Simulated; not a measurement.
# Ru2Ge3, r2SCAN: a self-consistent calculation at fixed positions

Program: an electronic-structure code (development build), plane waves with its own PAW datasets. The cell is a known structure type with other elements put in, at an estimated volume. It was generated, and needn't be a real material.

## Input

Lengths are in Å, energies in eV and positions fractional. Keys for the starting density, mixing and convergence are left out.

```yaml
crystal:
  lattice:
    - [2.08328586, 3.60835331, 0.0]
    - [-2.08328586, 3.60835331, 0.0]
    - [0.0, 0.0, 5.03074853]
  atoms:
    - { symbol: Ru, position: [0.3333, 0.3334, 0.138] }
    - { symbol: Ru, position: [0.6667, 0.6666, 0.862] }
    - { symbol: Ge, position: [0.0, 0.0, 0.0] }
    - { symbol: Ge, position: [0.3333, 0.3334, 0.625] }
    - { symbol: Ge, position: [0.6667, 0.6666, 0.375] }
kpoints:
  mp_grid: { grid: [5, 5, 4], shift: [0.0, 0.0, 0.0] }
magnetization:
  spin_polarized: false
scf:
  occupations: { method: gaussian, width: 0.0923 }
  lower_state_search: "off"
hamiltonian:
  pseudopotentials: { kind: paw }
  xc: r2scan
basis:
  ecutwfc: 500
```

## Result

- Free energy: -24690.3310 eV per cell, -4938.0662 eV per atom (its zero depends on the PAW datasets)
- Energy extrapolated to zero smearing: -24690.3227 eV per cell
- Valence electrons: 74
- k-points at the start of the run: 33
- Spin: not polarised

Electrons near each atom are the smooth valence density's integral over a sphere (radii in Å: Ru 1.40, Ge 1.40). The spheres may overlap, only waves up to 11 Å⁻¹ are summed, and the values aren't ionic charges.

| Atom | Electrons |
|---|---|
| Ru 1 | 15.67 |
| Ru 2 | 15.67 |
| Ge 3 | 13.48 |
| Ge 4 | 13.22 |
| Ge 5 | 13.22 |

Long-wave Fourier components of the smooth valence density, as the integral over the cell of the density times exp(-iG·r), in electrons:

| h k l | d, Å | Re | Im |
|---|---|---|---|
| 0 0 1 | 5.031 | 12.2 | 0.00 |
| 0 1 0 | 3.608 | -11.3 | 0.00 |
| 1 0 0 | 3.608 | -11.2 | 0.00 |
| 1 1 0 | 3.608 | -11.2 | 0.00 |
| 0 1 1 | 2.932 | 9.21 | 0.00 |
| 0 1 -1 | 2.932 | 11.1 | 0.00 |
| 1 0 1 | 2.932 | 9.21 | 0.00 |
| 1 0 -1 | 2.932 | 11.1 | 0.00 |
| 1 1 1 | 2.932 | 11.1 | 0.00 |
| 1 1 -1 | 2.932 | 9.21 | 0.00 |
| 0 0 2 | 2.515 | 5.99 | 0.00 |
| 1 -1 0 | 2.083 | 34.9 | 0.00 |
| 1 2 0 | 2.083 | 34.9 | 0.00 |
| 2 1 0 | 2.083 | 34.9 | 0.00 |

This state isn't known to be the ground state.
